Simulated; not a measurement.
# Cs2Au2Te2, PBE0: a self-consistent calculation at fixed positions

Program: an electronic-structure code (development build), plane waves with its own PAW datasets. The cell matches entry 1510107 of the Crystallography Open Database, at 0.982 times its volume per atom.

## Input

Lengths are in Å, energies in eV and positions fractional. Keys for the starting density, mixing and convergence are left out.

```yaml
crystal:
  lattice:
    - [6.17382, 0.0, 0.0]
    - [0.0, 5.295112, 0.0]
    - [0.0, 0.0, 7.129067]
  atoms:
    - { symbol: Cs, position: [0.25, 0.5, 0.7107] }
    - { symbol: Cs, position: [0.75, 0.5, 0.2893] }
    - { symbol: Au, position: [0.0, 0.0, 0.0] }
    - { symbol: Au, position: [0.5, 0.0, 0.0] }
    - { symbol: Te, position: [0.25, 0.0, 0.2907] }
    - { symbol: Te, position: [0.75, 0.0, 0.7093] }
kpoints:
  mp_grid: { grid: [2, 2, 2], shift: [0, 0, 0] }
magnetization:
  spin_polarized: false
scf:
  occupations: { method: fermi_dirac, width: 0.0289 }
hamiltonian:
  pseudopotentials: { kind: paw }
  xc: pbe0
basis:
  ecutwfc: 420
```

## Result

The hybrid ran on the mesh above. Its free energy and density were then corrected to a 3×4×3 mesh, by adding the change that a PBE run showed between the two meshes.

- Free energy: -51619.9865 eV per cell, -8603.3311 eV per atom (its zero depends on the PAW datasets)
- Valence electrons: 88
- k-points at the start of the run: 8
- Spin: not polarised

Electrons near each atom are the smooth valence density's integral over a sphere (radii in Å: Cs 1.40, Au 1.40, Te 1.40). The spheres may overlap, only waves up to 11 Å⁻¹ are summed, and the values aren't ionic charges.

| Atom | Electrons |
|---|---|
| Cs 1 | 6.69 |
| Cs 2 | 6.69 |
| Au 3 | 17.93 |
| Au 4 | 17.93 |
| Te 5 | 14.22 |
| Te 6 | 14.22 |

Long-wave Fourier components of the smooth valence density, as its integral over the cell times exp(-iG·r), in electrons:

| h k l | d, Å | Re | Im |
|---|---|---|---|
| 0 0 1 | 7.129 | 23.9 | 0.00 |
| 0 1 0 | 5.295 | 46.7 | 0.00 |
| 1 0 1 | 4.667 | -13.9 | 0.00 |
| 1 0 -1 | 4.667 | 13.9 | 0.00 |
| 0 1 1 | 4.251 | 25.9 | 0.00 |
| 0 1 -1 | 4.251 | 25.9 | 0.00 |
| 0 0 2 | 3.564 | 0.75 | 0.00 |
| 1 1 1 | 3.501 | -28.0 | 0.00 |
| 1 1 -1 | 3.501 | 28.0 | 0.00 |
| 1 -1 1 | 3.501 | -28.0 | 0.00 |
| 1 -1 -1 | 3.501 | 28.0 | 0.00 |
| 1 0 2 | 3.087 | 6.57 | 0.00 |
| 1 0 -2 | 3.087 | -6.57 | 0.00 |
| 2 0 0 | 3.087 | -1.57 | 0.00 |

This state isn't known to be the ground state.
